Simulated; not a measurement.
# ReCl6Rb2, PBE: a self-consistent calculation at fixed positions

Program: an electronic-structure code (development build), plane waves with its own PAW datasets. The cell is a known structure type with other elements put in, at an estimated volume. It was generated, and needn't be a real material.

## Input

Lengths are in Å, energies in eV and positions fractional. Keys for the starting density, mixing and convergence are left out.

```yaml
crystal:
  lattice:
    - [7.500668, 0.0, 0.0]
    - [-3.750334, 6.495772, 0.0]
    - [0.0, 0.0, 5.948126]
  atoms:
    - { symbol: Re, position: [0.0, 0.0, 0.0] }
    - { symbol: Cl, position: [0.178, 0.822, 0.256] }
    - { symbol: Cl, position: [0.178, 0.356, 0.256] }
    - { symbol: Cl, position: [0.644, 0.822, 0.256] }
    - { symbol: Cl, position: [0.822, 0.178, 0.744] }
    - { symbol: Cl, position: [0.356, 0.178, 0.744] }
    - { symbol: Cl, position: [0.822, 0.644, 0.744] }
    - { symbol: Rb, position: [0.3333, 0.6667, 0.75] }
    - { symbol: Rb, position: [0.6667, 0.3333, 0.25] }
kpoints:
  mp_grid: { grid: [3, 3, 3], shift: [0.0, 0.0, 0.0] }
magnetization:
  spin_polarized: false
scf:
  occupations: { method: fermi_dirac, width: 0.039 }
  lower_state_search: "off"
hamiltonian:
  pseudopotentials: { kind: paw }
  xc: pbe
basis:
  ecutwfc: 420
```

## Result

- Free energy: -23886.4890 eV per cell, -2654.0543 eV per atom (its zero depends on the PAW datasets)
- Energy extrapolated to zero smearing: -23886.4421 eV per cell
- Valence electrons: 75
- k-points at the start of the run: 10
- Spin: not polarised

Electrons near each atom are the smooth valence density's integral over a sphere (radii in Å: Re 1.40, Cl 1.28, Rb 1.40). The spheres may overlap, only waves up to 11 Å⁻¹ are summed, and the values aren't ionic charges.

| Atom | Electrons |
|---|---|
| Re 1 | 12.74 |
| Cl 2 | 6.08 |
| Cl 3 | 6.08 |
| Cl 4 | 6.08 |
| Cl 5 | 6.08 |
| Cl 6 | 6.08 |
| Cl 7 | 6.08 |
| Rb 8 | 7.43 |
| Rb 9 | 7.43 |

Long-wave Fourier components of the smooth valence density, as its integral over the cell times exp(-iG·r), in electrons:

| h k l | d, Å | Re | Im |
|---|---|---|---|
| 0 1 0 | 6.496 | 8.66 | 0.00 |
| 1 0 0 | 6.496 | 8.66 | 0.00 |
| 1 -1 0 | 6.496 | 8.65 | 0.00 |
| 0 0 1 | 5.948 | 11.1 | 0.00 |
| 0 1 1 | 4.387 | 10.6 | 0.00 |
| 0 1 -1 | 4.387 | 10.5 | 0.00 |
| 1 0 1 | 4.387 | 10.5 | 0.00 |
| 1 0 -1 | 4.387 | 10.6 | 0.00 |
| 1 -1 1 | 4.387 | 10.6 | 0.00 |
| 1 -1 -1 | 4.387 | 10.5 | 0.00 |
| 1 1 0 | 3.750 | 11.5 | 0.00 |
| 2 -1 0 | 3.750 | 11.5 | 0.00 |
| 1 -2 0 | 3.750 | 11.5 | 0.00 |
| 0 2 0 | 3.248 | -7.31 | 0.00 |

This state isn't known to be the ground state.
